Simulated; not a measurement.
# Be4Pd4, PBE: a self-consistent calculation at fixed positions

Program: an electronic-structure code (development build), plane waves with its own PAW datasets. The cell is strained, with displaced atoms. It was generated, and needn't be a real material.

## Input

Lengths are in Å, energies in eV and positions fractional. Keys for the starting density, mixing and convergence are left out.

```yaml
crystal:
  lattice:
    - [2.871265, 0.017273, -2.881674]
    - [0.014984, 5.727507, -0.019562]
    - [2.861772, -0.002289, 2.872181]
  atoms:
    - { symbol: Be, position: [0.999294, 0.015519, 0.996103] }
    - { symbol: Be, position: [0.017448, 0.501501, 0.005039] }
    - { symbol: Be, position: [0.490035, 0.00436, 0.493991] }
    - { symbol: Be, position: [0.497783, 0.50068, 0.490867] }
    - { symbol: Pd, position: [0.020866, 0.259572, 0.498671] }
    - { symbol: Pd, position: [0.99275, 0.751285, 0.521263] }
    - { symbol: Pd, position: [0.503908, 0.247453, 0.990587] }
    - { symbol: Pd, position: [0.501124, 0.746363, 0.014777] }
kpoints:
  mp_grid: { grid: [5, 3, 5], shift: [0.0, 0.0, 0.0] }
magnetization:
  spin_polarized: false
scf:
  occupations: { method: fermi_dirac }
  lower_state_search: "off"
hamiltonian:
  pseudopotentials: { kind: paw }
  xc: pbe
basis:
  ecutwfc: 420
```

## Result

- Free energy: -28267.0107 eV per cell, -3533.3763 eV per atom (its zero depends on the PAW datasets)
- Energy extrapolated to zero smearing: -28266.9618 eV per cell
- Valence electrons: 80
- k-points at the start of the run: 38
- Spin: not polarised

Electrons near each atom are the smooth valence density's integral over a sphere (radii in Å: Be 1.31, Pd 1.40). The spheres may overlap, only waves up to 11 Å⁻¹ are summed, and the values aren't ionic charges.

| Atom | Electrons |
|---|---|
| Be 1 | 2.00 |
| Be 2 | 2.05 |
| Be 3 | 2.01 |
| Be 4 | 2.05 |
| Pd 5 | 17.51 |
| Pd 6 | 17.46 |
| Pd 7 | 17.50 |
| Pd 8 | 17.47 |

Long-wave Fourier components of the smooth valence density, as its integral over the cell times exp(-iG·r), in electrons:

| h k l | d, Å | Re | Im |
|---|---|---|---|
| 0 1 0 | 5.727 | -0.94 | -0.13 |
| 1 0 0 | 4.068 | -0.14 | -0.96 |
| 0 0 1 | 4.054 | 0.04 | 1.17 |
| 1 1 0 | 3.330 | -2.57 | 0.23 |
| 0 1 -1 | 3.311 | 0.43 | -0.11 |
| 0 1 1 | 3.308 | 0.70 | 0.12 |
| 1 -1 0 | 3.303 | 1.44 | 0.09 |
| 1 0 -1 | 2.877 | -42.6 | -0.54 |
| 1 0 1 | 2.866 | -42.7 | 3.15 |
| 0 2 0 | 2.864 | -42.8 | 0.50 |
| 1 1 -1 | 2.578 | 5.55 | -0.01 |
| 1 1 1 | 2.569 | -0.43 | -0.08 |
| 1 -1 -1 | 2.564 | -4.35 | -0.03 |
| 1 -1 1 | 2.558 | 1.59 | 0.02 |

This state isn't known to be the ground state.
